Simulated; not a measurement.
# NiCl2O2H4, PBE: a self-consistent calculation at fixed positions

Program: an electronic-structure code (development build), plane waves with its own PAW datasets. The cell is a known structure type with other elements put in, at an estimated volume. It was generated, and needn't be a real material.

## Input

Lengths are in Å, energies in eV and positions fractional. Keys for the starting density, mixing and convergence are left out.

```yaml
crystal:
  lattice:
    - [3.632594, 4.22180987, 0.0]
    - [3.632594, -4.22180987, 0.0]
    - [0.51116064, 0.0, -3.55604096]
  atoms:
    - { symbol: Ni, position: [0.0, 0.0, 0.0], spin: 2.0 }
    - { symbol: Cl, position: [0.23866, 0.23866, 0.44156], spin: 0.0 }
    - { symbol: Cl, position: [0.76134, 0.76134, 0.55844], spin: 0.0 }
    - { symbol: O, position: [0.24273, 0.75727, 0.0], spin: 0.0 }
    - { symbol: O, position: [0.75727, 0.24273, 0.0], spin: 0.0 }
    - { symbol: H, position: [0.4224, 0.7704, 0.901], spin: 0.0 }
    - { symbol: H, position: [0.2296, 0.5776, 0.099], spin: 0.0 }
    - { symbol: H, position: [0.5776, 0.2296, 0.099], spin: 0.0 }
    - { symbol: H, position: [0.7704, 0.4224, 0.901], spin: 0.0 }
kpoints:
  mp_grid: { grid: [4, 4, 5], shift: [0.5, 0.5, 0.5] }
magnetization:
  spin_polarized: true
scf:
  occupations: { method: fermi_dirac, width: 0.1045 }
hamiltonian:
  pseudopotentials: { kind: paw }
  xc: pbe
basis:
  ecutwfc: 420
```

## Result

- Free energy: -9199.3877 eV per cell, -1022.1542 eV per atom (its zero depends on the PAW datasets)
- Energy extrapolated to zero smearing: -9199.3863 eV per cell
- Valence electrons: 48
- k-points at the start of the run: 26
- Spin: collinear
- Total spin moment of the cell: about 2.0 μB

Electrons near each atom are the smooth valence density's integral over a sphere (radii in Å: Ni 1.38, Cl 1.28, O 0.95, H 0.66). The spheres may overlap, only waves up to 11 Å⁻¹ are summed, and the values aren't ionic charges. The spin moments are the program's own, from other spheres that don't overlap.

| Atom | Electrons | Spin moment, μB |
|---|---|---|
| Ni 1 | 17.23 | 1.54 |
| Cl 2 | 6.22 | 0.11 |
| Cl 3 | 6.22 | 0.11 |
| O 4 | 5.93 | 0.02 |
| O 5 | 5.93 | 0.02 |
| H 6 | 0.92 | 0.00 |
| H 7 | 0.92 | 0.00 |
| H 8 | 0.92 | 0.00 |
| H 9 | 0.92 | 0.00 |

Long-wave Fourier components of the smooth valence density, as its integral over the cell times exp(-iG·r), in electrons:

| h k l | d, Å | Re | Im |
|---|---|---|---|
| 0 1 0 | 5.475 | 16.4 | 0.00 |
| 1 0 0 | 5.475 | 16.4 | 0.00 |
| 1 -1 0 | 4.222 | 13.0 | 0.00 |
| 1 1 0 | 3.596 | 16.6 | 0.00 |
| 0 0 1 | 3.556 | 17.9 | 0.00 |
| 0 1 1 | 3.142 | 9.98 | 0.00 |
| 1 0 1 | 3.142 | 9.98 | 0.00 |
| 0 1 -1 | 2.845 | 15.1 | 0.00 |
| 1 0 -1 | 2.845 | 15.1 | 0.00 |
| 0 2 0 | 2.737 | -2.04 | 0.00 |
| 2 0 0 | 2.737 | -2.04 | 0.00 |
| 1 1 1 | 2.730 | 27.9 | 0.00 |
| 1 -1 1 | 2.720 | -1.96 | 0.00 |
| 1 -1 -1 | 2.720 | -1.96 | 0.00 |

This state isn't known to be the ground state.
